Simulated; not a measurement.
# EuCuGa3Nb2H4, PBE: a self-consistent calculation at fixed positions

Program: an electronic-structure code (development build), plane waves with its own PAW datasets. The cell is a stack of two films. It was generated, and needn't be a real material.

## Input

Lengths are in Å, energies in eV and positions fractional. Keys for the starting density, mixing and convergence are left out.

```yaml
crystal:
  lattice:
    - [3.609152, 0.008903, 0.002507]
    - [1.817881, 5.415239, -0.00516]
    - [0.005066, -0.008673, 7.304205]
  atoms:
    - { symbol: Eu, position: [0.828882, 0.933539, 0.20455] }
    - { symbol: Cu, position: [0.068093, 0.275283, 0.421758] }
    - { symbol: Ga, position: [0.072879, 0.396566, 0.068833] }
    - { symbol: Ga, position: [0.522605, 0.509166, 0.353329] }
    - { symbol: Ga, position: [0.246182, 0.934372, 0.531262] }
    - { symbol: Nb, position: [0.502614, 0.240043, 0.707525] }
    - { symbol: Nb, position: [0.787781, 0.715445, 0.87543] }
    - { symbol: H, position: [0.712552, 0.870171, 0.664807] }
    - { symbol: H, position: [0.968736, 0.318414, 0.816324] }
    - { symbol: H, position: [0.341526, 0.578525, 0.729818] }
    - { symbol: H, position: [0.620416, 0.072832, 0.889621] }
kpoints:
  mp_grid: { grid: [5, 4, 3], shift: [0.5, 0.0, 0.0] }
magnetization:
  spin_polarized: false
scf:
  occupations: { method: cold, width: 0.0284 }
  lower_state_search: "off"
hamiltonian:
  pseudopotentials: { kind: paw }
  xc: pbe
basis:
  ecutwfc: 420
```

## Result

- Free energy: -35898.1407 eV per cell, -3263.4673 eV per atom (its zero depends on the PAW datasets)
- Energy extrapolated to zero smearing: -35898.1408 eV per cell
- Valence electrons: 105
- k-points at the start of the run: 31
- Spin: not polarised

Electrons near each atom are the smooth valence density's integral over a sphere (radii in Å: Eu 1.40, Cu 1.40, Ga 1.40, Nb 1.40, H 0.66). The spheres may overlap, only waves up to 11 Å⁻¹ are summed, and the values aren't ionic charges.

| Atom | Electrons |
|---|---|
| Eu 1 | 14.96 |
| Cu 2 | 19.43 |
| Ga 3 | 12.33 |
| Ga 4 | 12.44 |
| Ga 5 | 12.63 |
| Nb 6 | 11.62 |
| Nb 7 | 11.54 |
| H 8 | 0.74 |
| H 9 | 0.68 |
| H 10 | 0.69 |
| H 11 | 0.80 |

Long-wave Fourier components of the smooth valence density, as its integral over the cell times exp(-iG·r), in electrons:

| h k l | d, Å | Re | Im |
|---|---|---|---|
| 0 0 1 | 7.304 | -14.2 | -13.0 |
| 0 1 0 | 5.411 | -1.47 | -13.5 |
| 0 1 -1 | 4.353 | -3.41 | 10.1 |
| 0 1 1 | 4.343 | -10.0 | 16.8 |
| 0 0 2 | 3.652 | 3.89 | 9.72 |
| 1 1 0 | 3.429 | -12.2 | -6.08 |
| 1 0 0 | 3.419 | 12.2 | -1.20 |
| 1 1 1 | 3.104 | -19.4 | 14.6 |
| 1 1 -1 | 3.103 | -10.8 | 24.8 |
| 1 0 1 | 3.099 | 6.55 | 4.55 |
| 1 0 -1 | 3.094 | 4.18 | 30.2 |
| 0 1 -2 | 3.030 | -5.10 | 8.75 |
| 0 1 2 | 3.024 | -1.06 | -20.5 |
| 0 2 0 | 2.705 | -1.71 | 20.9 |

This state isn't known to be the ground state.
